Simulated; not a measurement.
# Be2Te2, PBE: a self-consistent calculation at fixed positions

Program: an electronic-structure code (development build), plane waves with its own PAW datasets. The cell is strained, with displaced atoms. It was generated, and needn't be a real material.

## Input

Lengths are in Å, energies in eV and positions fractional. Keys for the starting density, mixing and convergence are left out.

```yaml
crystal:
  lattice:
    - [-2.833604, 5.539403, 2.691455]
    - [2.793692, -0.04963, 2.750803]
    - [2.742702, 2.723571, 0.001359]
  atoms:
    - { symbol: Be, position: [0.013945, 0.043666, 0.025581] }
    - { symbol: Be, position: [0.513267, 0.478718, 0.960904] }
    - { symbol: Te, position: [0.147398, 0.357772, 0.33469] }
    - { symbol: Te, position: [0.592853, 0.889201, 0.243582] }
kpoints:
  mp_grid: { grid: [3, 5, 6], shift: [0.0, 0.5, 0.5] }
magnetization:
  spin_polarized: false
scf:
  occupations: { method: fermi_dirac }
  lower_state_search: "off"
hamiltonian:
  pseudopotentials: { kind: paw }
  xc: pbe
basis:
  ecutwfc: 420
```

## Result

- Free energy: -14145.8045 eV per cell, -3536.4511 eV per atom (its zero depends on the PAW datasets)
- Energy extrapolated to zero smearing: -14145.8045 eV per cell
- Valence electrons: 36
- k-points at the start of the run: 45
- Spin: not polarised

Electrons near each atom are the smooth valence density's integral over a sphere (radii in Å: Be 1.31, Te 1.40). The spheres may overlap, only waves up to 11 Å⁻¹ are summed, and the values aren't ionic charges.

| Atom | Electrons |
|---|---|
| Be 1 | 1.95 |
| Be 2 | 2.31 |
| Te 3 | 14.37 |
| Te 4 | 14.37 |

Long-wave Fourier components of the smooth valence density, as its integral over the cell times exp(-iG·r), in electrons:

| h k l | d, Å | Re | Im |
|---|---|---|---|
| 1 0 0 | 6.375 | -3.25 | -3.47 |
| 0 1 0 | 3.332 | 1.40 | -1.71 |
| 0 1 1 | 3.327 | 3.17 | 1.46 |
| 1 0 1 | 3.309 | -4.93 | 7.30 |
| 1 -1 0 | 3.234 | 0.94 | 19.3 |
| 2 0 0 | 3.188 | 2.44 | -18.9 |
| 1 1 1 | 3.158 | 4.95 | 17.9 |
| 0 0 1 | 3.156 | -3.31 | -18.3 |
| 1 -1 -1 | 2.777 | -16.1 | -4.71 |
| 2 0 1 | 2.758 | -13.0 | 2.49 |
| 1 1 0 | 2.735 | -16.4 | -0.84 |
| 2 -1 0 | 2.578 | 5.13 | -4.55 |
| 1 0 -1 | 2.510 | -1.64 | 0.94 |
| 2 1 1 | 2.504 | 4.43 | -6.86 |

This state isn't known to be the ground state.
